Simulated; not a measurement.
# Ag2Ba2Sb2, PBEsol: a self-consistent calculation at fixed positions

Program: an electronic-structure code (development build), plane waves with its own PAW datasets. The cell is a known structure type with other elements put in, at an estimated volume. It was generated, and needn't be a real material.

## Input

Lengths are in Å, energies in eV and positions fractional. Keys for the starting density, mixing and convergence are left out.

```yaml
crystal:
  lattice:
    - [4.774559, 0.0, 0.0]
    - [-2.38728, 4.134893, 0.0]
    - [0.0, 0.0, 9.353951]
  atoms:
    - { symbol: Ag, position: [0.0, 0.0, 0.0] }
    - { symbol: Ag, position: [0.0, 0.0, 0.5] }
    - { symbol: Ba, position: [0.3333, 0.6667, 0.25] }
    - { symbol: Ba, position: [0.6666, 0.3333, 0.75] }
    - { symbol: Sb, position: [0.3333, 0.6667, 0.75] }
    - { symbol: Sb, position: [0.6666, 0.3333, 0.25] }
kpoints:
  mp_grid: { grid: [4, 4, 2], shift: [0.0, 0.0, 0.5] }
magnetization:
  spin_polarized: false
scf:
  occupations: { method: fermi_dirac }
  lower_state_search: "off"
hamiltonian:
  pseudopotentials: { kind: paw }
  xc: pbesol
basis:
  ecutwfc: 420
```

## Result

- Free energy: -39582.0029 eV per cell, -6597.0005 eV per atom (its zero depends on the PAW datasets)
- Energy extrapolated to zero smearing: -39581.9325 eV per cell
- Valence electrons: 88
- k-points at the start of the run: 7
- Spin: not polarised

Electrons near each atom are the smooth valence density's integral over a sphere (radii in Å: Ag 1.40, Ba 1.40, Sb 1.40). The spheres may overlap, only waves up to 11 Å⁻¹ are summed, and the values aren't ionic charges.

| Atom | Electrons |
|---|---|
| Ag 1 | 17.88 |
| Ag 2 | 17.88 |
| Ba 3 | 7.66 |
| Ba 4 | 7.66 |
| Sb 5 | 13.34 |
| Sb 6 | 13.34 |

Long-wave Fourier components of the smooth valence density, as its integral over the cell times exp(-iG·r), in electrons:

| h k l | d, Å | Re | Im |
|---|---|---|---|
| 0 0 2 | 4.677 | -4.29 | 0.00 |
| 0 1 0 | 4.135 | 13.9 | 0.00 |
| 1 0 0 | 4.135 | 13.9 | -0.01 |
| 1 -1 0 | 4.135 | 13.9 | -0.01 |
| 0 1 1 | 3.782 | -9.84 | 0.00 |
| 0 1 -1 | 3.782 | 9.84 | 0.00 |
| 1 0 1 | 3.782 | 9.84 | 0.00 |
| 1 0 -1 | 3.782 | -9.84 | 0.00 |
| 1 -1 1 | 3.782 | -9.84 | 0.00 |
| 1 -1 -1 | 3.782 | 9.84 | 0.00 |
| 0 1 2 | 3.098 | 38.5 | 0.00 |
| 0 1 -2 | 3.098 | 38.5 | 0.00 |
| 1 0 2 | 3.098 | 38.6 | 0.00 |
| 1 0 -2 | 3.098 | 38.6 | 0.00 |

This state isn't known to be the ground state.
